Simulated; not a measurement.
# Ge2Ni2Pr, PBE: a self-consistent calculation at fixed positions

Program: an electronic-structure code (development build), plane waves with its own PAW datasets. The cell matches entry 1526936 of the Crystallography Open Database, at 0.983 times its volume per atom.

## Input

Lengths are in Å, energies in eV and positions fractional. Keys for the starting density, mixing and convergence are left out.

```yaml
crystal:
  lattice:
    - [0.0, 4.106755, 0.0]
    - [4.106755, 0.0, 0.0]
    - [2.053377, 2.053377, -4.887336]
  atoms:
    - { symbol: Ge, position: [0.369, 0.369, 0.262] }
    - { symbol: Ge, position: [0.631, 0.631, 0.738] }
    - { symbol: Ni, position: [0.25, 0.75, 0.5] }
    - { symbol: Ni, position: [0.75, 0.25, 0.5] }
    - { symbol: Pr, position: [0.0, 0.0, 0.0] }
kpoints:
  mp_grid: { grid: [5, 5, 4], shift: [0.5, 0.5, 0.5] }
magnetization:
  spin_polarized: false
scf:
  occupations: { method: fermi_dirac }
  lower_state_search: "off"
hamiltonian:
  pseudopotentials: { kind: paw }
  xc: pbe
basis:
  ecutwfc: 420
```

## Result

- Free energy: -27206.9068 eV per cell, -5441.3814 eV per atom (its zero depends on the PAW datasets)
- Energy extrapolated to zero smearing: -27206.6730 eV per cell
- Valence electrons: 77
- k-points at the start of the run: 30
- Spin: not polarised

Electrons near each atom are the smooth valence density's integral over a sphere (radii in Å: Ge 1.40, Ni 1.38, Pr 1.40). The spheres may overlap, only waves up to 11 Å⁻¹ are summed, and the values aren't ionic charges.

| Atom | Electrons |
|---|---|
| Ge 1 | 13.33 |
| Ge 2 | 13.33 |
| Ni 3 | 17.87 |
| Ni 4 | 17.87 |
| Pr 5 | 10.53 |

Long-wave Fourier components of the smooth valence density, as its integral over the cell times exp(-iG·r), in electrons:

| h k l | d, Å | Re | Im |
|---|---|---|---|
| 0 0 1 | 4.887 | -24.8 | 0.00 |
| 0 1 1 | 3.786 | -7.41 | 0.00 |
| 1 0 1 | 3.786 | -7.41 | 0.00 |
| 0 1 0 | 3.786 | -7.41 | 0.00 |
| 1 0 0 | 3.786 | -7.41 | 0.00 |
| 1 1 1 | 2.904 | -2.62 | 0.00 |
| 1 -1 0 | 2.904 | -2.62 | 0.00 |
| 0 1 2 | 2.553 | 18.0 | 0.00 |
| 1 0 2 | 2.553 | 18.0 | 0.00 |
| 0 1 -1 | 2.553 | 18.0 | 0.00 |
| 1 0 -1 | 2.553 | 18.0 | 0.00 |
| 1 1 0 | 2.497 | 27.4 | 0.00 |
| 1 1 2 | 2.497 | 27.4 | 0.00 |
| 1 -1 1 | 2.497 | 27.4 | 0.00 |

This state isn't known to be the ground state.
